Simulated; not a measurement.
# Ru2La2Si2, PBE: a self-consistent calculation at fixed positions

Program: an electronic-structure code (development build), plane waves with its own PAW datasets. The cell is a crystal's, with a point defect. It was generated, and needn't be a real material.

## Input

Lengths are in Å, energies in eV and positions fractional. Keys for the starting density, mixing and convergence are left out.

```yaml
crystal:
  lattice:
    - [2.19946, 3.772777, 0.144507]
    - [-2.264362, 3.810248, 0.143344]
    - [0.00233, 0.332846, 8.464714]
  atoms:
    - { symbol: Ru, position: [0.321394, 0.325701, 0.262524] }
    - { symbol: La, position: [0.653102, 0.683583, 0.746192] }
    - { symbol: Si, position: [0.316519, 0.327963, 0.747974] }
    - { symbol: Si, position: [0.635361, 0.673168, 0.247146] }
    - { symbol: La, position: [0.001479, 0.008391, 0.006195] }
    - { symbol: Ru, position: [0.994737, 0.008124, 0.512718] }
kpoints:
  mp_grid: { grid: [5, 5, 2], shift: [0.0, 0.5, 0.0] }
magnetization:
  spin_polarized: false
scf:
  occupations: { method: fermi_dirac, width: 0.1142 }
  lower_state_search: "off"
hamiltonian:
  pseudopotentials: { kind: paw }
  xc: pbe
basis:
  ecutwfc: 420
```

## Result

- Free energy: -25525.4180 eV per cell, -4254.2363 eV per atom (its zero depends on the PAW datasets)
- Energy extrapolated to zero smearing: -25525.2408 eV per cell
- Valence electrons: 62
- k-points at the start of the run: 26
- Spin: not polarised

Electrons near each atom are the smooth valence density's integral over a sphere (radii in Å: Ru 1.40, La 1.40, Si 1.40). The spheres may overlap, only waves up to 11 Å⁻¹ are summed, and the values aren't ionic charges.

| Atom | Electrons |
|---|---|
| Ru 1 | 14.89 |
| La 2 | 8.65 |
| Si 3 | 3.60 |
| Si 4 | 3.19 |
| La 5 | 8.25 |
| Ru 6 | 14.61 |

Long-wave Fourier components of the smooth valence density, as its integral over the cell times exp(-iG·r), in electrons:

| h k l | d, Å | Re | Im |
|---|---|---|---|
| 0 0 1 | 8.446 | -6.84 | -4.56 |
| 0 0 2 | 4.223 | -4.50 | -1.14 |
| 0 1 0 | 3.873 | 7.94 | -6.14 |
| 1 0 0 | 3.816 | 6.97 | -5.91 |
| 1 1 0 | 3.783 | 5.44 | 3.72 |
| 0 1 1 | 3.573 | -17.1 | 4.54 |
| 1 1 1 | 3.556 | 5.19 | 3.48 |
| 1 0 1 | 3.531 | -16.9 | 3.13 |
| 0 1 -1 | 3.471 | 6.05 | -2.70 |
| 1 0 -1 | 3.426 | 5.82 | -2.67 |
| 1 1 -1 | 3.357 | -15.4 | -4.82 |
| 1 1 2 | 2.932 | 20.3 | -6.96 |
| 0 1 2 | 2.910 | 21.0 | 1.75 |
| 1 0 2 | 2.890 | 21.5 | 3.36 |

This state isn't known to be the ground state.
